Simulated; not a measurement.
# Zn3Co, PBE: a self-consistent calculation at fixed positions

Program: an electronic-structure code (development build), plane waves with its own PAW datasets. The cell is a known structure type with other elements put in, at an estimated volume. It was generated, and needn't be a real material.

## Input

Lengths are in Å, energies in eV and positions fractional. Keys for the starting density, mixing and convergence are left out.

```yaml
crystal:
  lattice:
    - [3.844494, 0.0, 0.0]
    - [0.0, 3.844494, 0.0]
    - [0.0, 0.0, 3.844494]
  atoms:
    - { symbol: Zn, position: [0.0, 0.5, 0.5] }
    - { symbol: Zn, position: [0.5, 0.0, 0.5] }
    - { symbol: Zn, position: [0.5, 0.5, 0.0] }
    - { symbol: Co, position: [0.0, 0.0, 0.0] }
kpoints:
  mp_grid: { grid: [5, 5, 5], shift: [0.0, 0.0, 0.0] }
magnetization:
  spin_polarized: false
scf:
  occupations: { method: cold, width: 0.0519 }
  lower_state_search: "off"
hamiltonian:
  pseudopotentials: { kind: paw }
  xc: pbe
basis:
  ecutwfc: 420
```

## Result

- Free energy: -15083.2450 eV per cell, -3770.8112 eV per atom (its zero depends on the PAW datasets)
- Energy extrapolated to zero smearing: -15083.2442 eV per cell
- Valence electrons: 53
- k-points at the start of the run: 10
- Spin: not polarised

Electrons near each atom are the smooth valence density's integral over a sphere (radii in Å: Zn 1.40, Co 1.39). The spheres may overlap, only waves up to 11 Å⁻¹ are summed, and the values aren't ionic charges.

| Atom | Electrons |
|---|---|
| Zn 1 | 11.41 |
| Zn 2 | 11.41 |
| Zn 3 | 11.41 |
| Co 4 | 16.51 |

Long-wave Fourier components of the smooth valence density, as its integral over the cell times exp(-iG·r), in electrons:

| h k l | d, Å | Re | Im |
|---|---|---|---|
| 0 0 1 | 3.845 | 4.59 | 0.00 |
| 0 1 0 | 3.845 | 4.59 | 0.00 |
| 1 0 0 | 3.845 | 4.59 | 0.00 |
| 0 1 1 | 2.719 | 3.96 | 0.00 |
| 0 1 -1 | 2.719 | 3.96 | 0.00 |
| 1 0 1 | 2.719 | 3.96 | 0.00 |
| 1 0 -1 | 2.719 | 3.96 | 0.00 |
| 1 1 0 | 2.719 | 3.96 | 0.00 |
| 1 -1 0 | 2.719 | 3.96 | 0.00 |
| 1 1 1 | 2.220 | 31.1 | 0.00 |
| 1 1 -1 | 2.220 | 31.1 | 0.00 |
| 1 -1 1 | 2.220 | 31.1 | 0.00 |
| 1 -1 -1 | 2.220 | 31.1 | 0.00 |
| 0 0 2 | 1.922 | 27.7 | 0.00 |

This state isn't known to be the ground state.
